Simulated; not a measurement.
# NiNa2F6, RPBE +U: a self-consistent calculation at fixed positions

Program: an electronic-structure code (development build), plane waves with its own PAW datasets. The cell is a crystal's, with a point defect. It was generated, and needn't be a real material.

## Input

Lengths are in Å, energies in eV and positions fractional. Keys for the starting density, mixing and convergence are left out.

```yaml
crystal:
  lattice:
    - [2.979392, 0.002002, 0.001278]
    - [1.486374, -4.940721, 0.000846]
    - [-0.003118, 0.000305, -7.270074]
  atoms:
    - { symbol: Ni, position: [0.079969, 0.001103, 0.514542], spin: 2.0 }
    - { symbol: Na, position: [0.249707, 0.506758, 0.753148], spin: 0.0 }
    - { symbol: Na, position: [0.726621, 0.535193, 0.192337], spin: 0.0 }
    - { symbol: F, position: [0.948559, 0.149715, 0.751035], spin: 0.0 }
    - { symbol: F, position: [0.985053, 0.867061, 0.228131], spin: 0.0 }
    - { symbol: F, position: [0.697151, 0.763638, 0.96336], spin: 0.0 }
    - { symbol: F, position: [0.330536, 0.243509, 0.445602], spin: 0.0 }
    - { symbol: F, position: [0.384966, 0.304469, 0.062051], spin: 0.0 }
    - { symbol: F, position: [0.646617, 0.705773, 0.549721], spin: 0.0 }
kpoints:
  mp_grid: { grid: [6, 4, 3], shift: [0.0, 0.0, 0.5] }
magnetization:
  spin_polarized: true
scf:
  occupations: { method: cold, width: 0.0909 }
hamiltonian:
  pseudopotentials: { kind: paw }
  xc: rpbe
  hubbard:
    projectors: all-electron-ortho-atomic
    sites: [{ species: Ni, l: d, u_eff: 4.29 }]
    double_counting: amf
basis:
  ecutwfc: 420
```

## Result

- Free energy: -13684.8293 eV per cell, -1520.5366 eV per atom (its zero depends on the PAW datasets)
- Energy extrapolated to zero smearing: -13684.8290 eV per cell
- Valence electrons: 78
- k-points at the start of the run: 38
- Spin: collinear
- Total spin moment of the cell: about 0.0 μB

Electrons near each atom are the smooth valence density's integral over a sphere (radii in Å: Ni 1.38, Na 1.40, F 0.96). The spheres may overlap, only waves up to 11 Å⁻¹ are summed, and the values aren't ionic charges. The spin moments are the program's own, from other spheres that don't overlap.

| Atom | Electrons | Spin moment, μB |
|---|---|---|
| Ni 1 | 17.99 | 1.16 |
| Na 2 | 8.38 | 0.00 |
| Na 3 | 8.81 | 0.00 |
| F 4 | 6.68 | -0.03 |
| F 5 | 6.58 | -0.29 |
| F 6 | 6.50 | -0.53 |
| F 7 | 6.78 | 0.02 |
| F 8 | 6.53 | -0.48 |
| F 9 | 6.72 | 0.05 |

Eigenvalues of the Hubbard occupation matrices (spin up; spin down):

- Ni 1 3d: 0.66 0.99 1.00 1.00 1.00; 0.14 0.24 1.00 1.00 1.00

Long-wave Fourier components of the smooth valence density, as the integral over the cell of the density times exp(-iG·r), in electrons:

| h k l | d, Å | Re | Im |
|---|---|---|---|
| 0 0 1 | 7.270 | -12.5 | 0.90 |
| 0 1 0 | 4.942 | 5.41 | 1.56 |
| 0 1 -1 | 4.087 | -20.2 | 1.41 |
| 0 1 1 | 4.087 | -13.6 | 2.59 |
| 0 0 2 | 3.635 | 8.83 | -9.91 |
| 0 1 -2 | 2.928 | 13.2 | -2.94 |
| 0 1 2 | 2.928 | 18.3 | 3.49 |
| 1 0 0 | 2.854 | 9.25 | -3.07 |
| 1 1 0 | 2.852 | 3.52 | -3.52 |
| 1 0 -1 | 2.657 | -16.8 | 7.39 |
| 1 0 1 | 2.656 | -3.88 | 12.7 |
| 1 1 -1 | 2.655 | -9.20 | 6.33 |
| 1 1 1 | 2.654 | -10.5 | 12.4 |
| 0 2 0 | 2.471 | 4.28 | -2.25 |

This state isn't known to be the ground state.
